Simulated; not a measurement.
# Mn2Sr2Pb4, a composed functional: a self-consistent calculation at fixed positions

Program: an electronic-structure code (development build), plane waves with its own PAW datasets. The cell is a known structure type with other elements put in, at an estimated volume. It was generated, and needn't be a real material.

## Input

Lengths are in Å, energies in eV and positions fractional. Keys for the starting density, mixing and convergence are left out.

```yaml
crystal:
  lattice:
    - [0.0, 4.615905, 0.0]
    - [4.615905, 0.0, 0.0]
    - [2.307952, 2.307952, -11.655663]
  atoms:
    - { symbol: Mn, position: [0.75, 0.25, 0.5] }
    - { symbol: Mn, position: [0.25, 0.75, 0.5] }
    - { symbol: Sr, position: [0.1143, 0.1143, 0.7714] }
    - { symbol: Sr, position: [0.8857, 0.8857, 0.2286] }
    - { symbol: Pb, position: [0.3265, 0.3265, 0.347] }
    - { symbol: Pb, position: [0.6735, 0.6735, 0.653] }
    - { symbol: Pb, position: [0.5, 0.0, 0.0] }
    - { symbol: Pb, position: [0.0, 0.5, 0.0] }
kpoints:
  mp_grid: { grid: [4, 4, 2], shift: [0.0, 0.0, 0.0] }
magnetization:
  spin_polarized: false
scf:
  occupations: { method: gaussian, width: 0.0935 }
  lower_state_search: "off"
hamiltonian:
  pseudopotentials: { kind: paw }
  xc: { exchange: { pbe: 0.11, slater: 0.89 }, correlation: pbesol }
basis:
  ecutwfc: 420
```

## Result

- Free energy: -60764.2994 eV per cell, -7595.5374 eV per atom (its zero depends on the PAW datasets)
- Energy extrapolated to zero smearing: -60764.2590 eV per cell
- Valence electrons: 106
- k-points at the start of the run: 14
- Spin: not polarised

Electrons near each atom are the smooth valence density's integral over a sphere (radii in Å: Mn 1.40, Sr 1.40, Pb 1.40). The spheres may overlap, only waves up to 11 Å⁻¹ are summed, and the values aren't ionic charges.

| Atom | Electrons |
|---|---|
| Mn 1 | 13.96 |
| Mn 2 | 13.96 |
| Sr 3 | 7.99 |
| Sr 4 | 7.99 |
| Pb 5 | 12.08 |
| Pb 6 | 12.08 |
| Pb 7 | 12.02 |
| Pb 8 | 12.02 |

Long-wave Fourier components of the smooth valence density, as its integral over the cell times exp(-iG·r), in electrons:

| h k l | d, Å | Re | Im |
|---|---|---|---|
| 0 0 1 | 11.656 | -15.3 | 0.00 |
| 0 0 2 | 5.828 | 27.2 | 0.00 |
| 0 1 0 | 4.528 | 0.43 | 0.00 |
| 0 1 1 | 4.528 | 0.43 | 0.00 |
| 1 0 0 | 4.528 | 0.43 | 0.00 |
| 1 0 1 | 4.528 | 0.43 | 0.00 |
| 0 1 2 | 3.969 | 12.2 | 0.00 |
| 0 1 -1 | 3.969 | 12.2 | 0.00 |
| 1 0 2 | 3.969 | 12.2 | 0.00 |
| 1 0 -1 | 3.969 | 12.2 | 0.00 |
| 0 0 3 | 3.885 | 8.53 | 0.00 |
| 0 1 3 | 3.280 | -19.9 | 0.00 |
| 0 1 -2 | 3.280 | -19.9 | 0.00 |
| 1 0 3 | 3.280 | -19.9 | 0.00 |

This state isn't known to be the ground state.
